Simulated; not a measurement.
# Pt8P, a composed functional: a self-consistent calculation at fixed positions

Program: an electronic-structure code (development build), plane waves with its own PAW datasets. The cell is a crystal's, with a point defect. It was generated, and needn't be a real material.

## Input

Lengths are in Å, energies in eV and positions fractional. Keys for the starting density, mixing and convergence are left out.

```yaml
crystal:
  lattice:
    - [0.031629, 0.004432, 3.775775]
    - [4.116528, -3.977244, 1.916891]
    - [4.093314, 3.985659, -1.849429]
  atoms:
    - { symbol: Pt, position: [0.337805, 0.001331, 0.666961] }
    - { symbol: Pt, position: [0.338497, 0.336772, 0.997589] }
    - { symbol: Pt, position: [0.663742, 0.001308, 0.3382] }
    - { symbol: P, position: [0.677685, 0.669104, 0.003352] }
    - { symbol: Pt, position: [0.001701, 0.013642, 0.008589] }
    - { symbol: Pt, position: [0.989368, 0.332583, 0.32186] }
    - { symbol: Pt, position: [0.319758, 0.684576, 0.338345] }
    - { symbol: Pt, position: [9.8e-05, 0.675497, 0.672926] }
    - { symbol: Pt, position: [0.666837, 0.332868, 0.677412] }
kpoints:
  mp_grid: { grid: [5, 3, 3], shift: [0.0, 0.5, 0.0] }
magnetization:
  spin_polarized: false
scf:
  occupations: { method: fermi_dirac }
  lower_state_search: "off"
hamiltonian:
  pseudopotentials: { kind: paw }
  xc:
    exchange: { pbe: { weight: 1.0, kappa: 1.178, mu: 0.2253 } }
    correlation: pbe
basis:
  ecutwfc: 420
```

## Result

- Free energy: -101085.9754 eV per cell, -11231.7750 eV per atom (its zero depends on the PAW datasets)
- Energy extrapolated to zero smearing: -101085.8472 eV per cell
- Valence electrons: 149
- k-points at the start of the run: 23
- Spin: not polarised

Electrons near each atom are the smooth valence density's integral over a sphere (radii in Å: Pt 1.40, P 1.39). The spheres may overlap, only waves up to 11 Å⁻¹ are summed, and the values aren't ionic charges.

| Atom | Electrons |
|---|---|
| Pt 1 | 17.39 |
| Pt 2 | 17.42 |
| Pt 3 | 17.43 |
| P 4 | 4.69 |
| Pt 5 | 17.43 |
| Pt 6 | 17.33 |
| Pt 7 | 17.35 |
| Pt 8 | 17.35 |
| Pt 9 | 17.34 |

Long-wave Fourier components of the smooth valence density, as its integral over the cell times exp(-iG·r), in electrons:

| h k l | d, Å | Re | Im |
|---|---|---|---|
| 0 0 1 | 5.723 | -10.2 | 0.09 |
| 0 1 0 | 5.711 | 8.00 | -10.4 |
| 0 1 1 | 4.104 | 2.81 | -13.5 |
| 0 1 -1 | 3.984 | 2.81 | -10.5 |
| 1 1 0 | 3.452 | 6.23 | 7.65 |
| 1 0 0 | 3.415 | 5.17 | -8.06 |
| 1 1 -1 | 3.409 | 7.06 | 7.87 |
| 1 0 -1 | 3.409 | 5.69 | -5.82 |
| 0 0 2 | 2.862 | -10.9 | 0.13 |
| 0 2 0 | 2.856 | 1.63 | 7.72 |
| 1 1 1 | 2.646 | 2.44 | 5.76 |
| 1 2 0 | 2.641 | -9.14 | -1.60 |
| 1 0 1 | 2.613 | 4.56 | -8.31 |
| 1 2 -1 | 2.605 | -8.50 | -1.60 |

This state isn't known to be the ground state.
